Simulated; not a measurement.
# K5Cd2Bi4O2, PBE: a self-consistent calculation at fixed positions

Program: an electronic-structure code (development build), plane waves with its own PAW datasets. The cell is a known structure type with other elements put in, at an estimated volume. It was generated, and needn't be a real material.

## Input

Lengths are in Å, energies in eV and positions fractional. Keys for the starting density, mixing and convergence are left out.

```yaml
crystal:
  lattice:
    - [0.0, 5.033136, 0.0]
    - [8.807656, -2.516568, 0.0]
    - [-0.352511, 2.516568, -9.208435]
  atoms:
    - { symbol: K, position: [0.02659, 0.3501, 0.29692] }
    - { symbol: K, position: [0.97341, 0.6499, 0.70308] }
    - { symbol: K, position: [0.2997, 0.94944, 0.35004] }
    - { symbol: K, position: [0.7003, 0.05056, 0.64996] }
    - { symbol: K, position: [0.0, 0.0, 0.0] }
    - { symbol: Cd, position: [0.26114, 0.39981, 0.87753] }
    - { symbol: Cd, position: [0.73886, 0.60019, 0.12247] }
    - { symbol: Bi, position: [0.36548, 0.72058, 0.98962] }
    - { symbol: Bi, position: [0.63452, 0.27942, 0.01038] }
    - { symbol: Bi, position: [0.39272, 0.35212, 0.56668] }
    - { symbol: Bi, position: [0.60728, 0.64788, 0.43332] }
    - { symbol: O, position: [0.1297, 0.9462, 0.6868] }
    - { symbol: O, position: [0.8703, 0.0538, 0.3132] }
kpoints:
  mp_grid: { grid: [4, 2, 2], shift: [0.0, 0.5, 0.5] }
magnetization:
  spin_polarized: false
scf:
  occupations: { method: cold, width: 0.1461 }
  lower_state_search: "off"
hamiltonian:
  pseudopotentials: { kind: paw }
  xc: pbe
basis:
  ecutwfc: 420
```

## Result

- Free energy: -74918.1886 eV per cell, -5762.9376 eV per atom (its zero depends on the PAW datasets)
- Energy extrapolated to zero smearing: -74918.2105 eV per cell
- Valence electrons: 157
- k-points at the start of the run: 8
- Spin: not polarised

Electrons near each atom are the smooth valence density's integral over a sphere (radii in Å: K 1.40, Cd 1.40, Bi 1.40, O 0.95). The spheres may overlap, only waves up to 11 Å⁻¹ are summed, and the values aren't ionic charges.

| Atom | Electrons |
|---|---|
| K 1 | 7.87 |
| K 2 | 7.87 |
| K 3 | 7.85 |
| K 4 | 7.85 |
| K 5 | 7.86 |
| Cd 6 | 18.73 |
| Cd 7 | 18.73 |
| Bi 8 | 12.86 |
| Bi 9 | 12.86 |
| Bi 10 | 12.84 |
| Bi 11 | 12.84 |
| O 12 | 5.40 |
| O 13 | 5.40 |

Long-wave Fourier components of the smooth valence density, as its integral over the cell times exp(-iG·r), in electrons:

| h k l | d, Å | Re | Im |
|---|---|---|---|
| 0 0 1 | 9.208 | 18.8 | 0.00 |
| 0 1 0 | 8.801 | -26.6 | 0.00 |
| 0 1 -1 | 6.488 | -24.3 | 0.00 |
| 0 1 1 | 6.244 | -4.46 | 0.00 |
| 1 0 0 | 4.692 | -11.1 | 0.00 |
| 1 -1 1 | 4.692 | -11.1 | 0.00 |
| 1 0 1 | 4.668 | 26.7 | 0.00 |
| 1 -1 0 | 4.668 | 26.7 | 0.00 |
| 0 0 2 | 4.604 | 21.5 | 0.00 |
| 0 2 0 | 4.401 | 5.52 | 0.00 |
| 0 1 -2 | 4.145 | -19.5 | 0.00 |
| 0 2 -1 | 4.031 | 8.43 | 0.00 |
| 0 1 2 | 4.017 | -2.82 | 0.00 |
| 0 2 1 | 3.913 | -25.4 | 0.00 |

This state isn't known to be the ground state.
